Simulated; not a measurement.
# Pb2Se2, r2SCAN: a self-consistent calculation at fixed positions

Program: an electronic-structure code (development build), plane waves with its own PAW datasets. The cell is strained, with displaced atoms. It was generated, and needn't be a real material.

## Input

Lengths are in Å, energies in eV and positions fractional. Keys for the starting density, mixing and convergence are left out.

```yaml
crystal:
  lattice:
    - [-3.075028, 0.000353, 3.065727]
    - [3.082596, 0.000373, 3.073294]
    - [2.1e-05, 6.126443, 0.000726]
  atoms:
    - { symbol: Pb, position: [0.049959, 0.005803, 0.996481] }
    - { symbol: Pb, position: [0.594247, 0.457493, 0.470613] }
    - { symbol: Se, position: [0.08075, 0.951442, 0.544502] }
    - { symbol: Se, position: [0.486131, 0.519302, 0.993046] }
kpoints:
  mp_grid: { grid: [4, 4, 3], shift: [0.0, 0.5, 0.0] }
magnetization:
  spin_polarized: false
scf:
  occupations: { method: fermi_dirac }
  lower_state_search: "off"
hamiltonian:
  pseudopotentials: { kind: paw }
  xc: r2scan
basis:
  ecutwfc: 500
```

## Result

- Free energy: -34800.4990 eV per cell, -8700.1248 eV per atom (its zero depends on the PAW datasets)
- Energy extrapolated to zero smearing: -34800.4989 eV per cell
- Valence electrons: 60
- k-points at the start of the run: 24
- Spin: not polarised

Electrons near each atom are the smooth valence density's integral over a sphere (radii in Å: Pb 1.40, Se 1.40). The spheres may overlap, only waves up to 11 Å⁻¹ are summed, and the values aren't ionic charges.

| Atom | Electrons |
|---|---|
| Pb 1 | 11.90 |
| Pb 2 | 11.85 |
| Se 3 | 15.01 |
| Se 4 | 15.02 |

Long-wave Fourier components of the smooth valence density, as its integral over the cell times exp(-iG·r), in electrons:

| h k l | d, Å | Re | Im |
|---|---|---|---|
| 0 0 1 | 6.126 | 0.76 | 2.75 |
| 0 1 0 | 4.353 | -0.15 | 2.56 |
| 1 0 0 | 4.342 | -0.38 | -5.06 |
| 0 1 1 | 3.549 | -7.62 | 4.27 |
| 0 1 -1 | 3.548 | -4.66 | -4.45 |
| 1 0 1 | 3.543 | -4.20 | 1.04 |
| 1 0 -1 | 3.542 | -9.39 | -6.69 |
| 1 -1 0 | 3.079 | 30.9 | -13.6 |
| 1 1 0 | 3.070 | 36.4 | -7.63 |
| 0 0 2 | 3.063 | 35.2 | -1.91 |
| 1 -1 -1 | 2.751 | 4.37 | 10.8 |
| 1 -1 1 | 2.751 | 6.51 | 14.2 |
| 1 1 1 | 2.745 | 0.89 | 3.57 |
| 1 1 -1 | 2.744 | 0.42 | -0.69 |

This state isn't known to be the ground state.
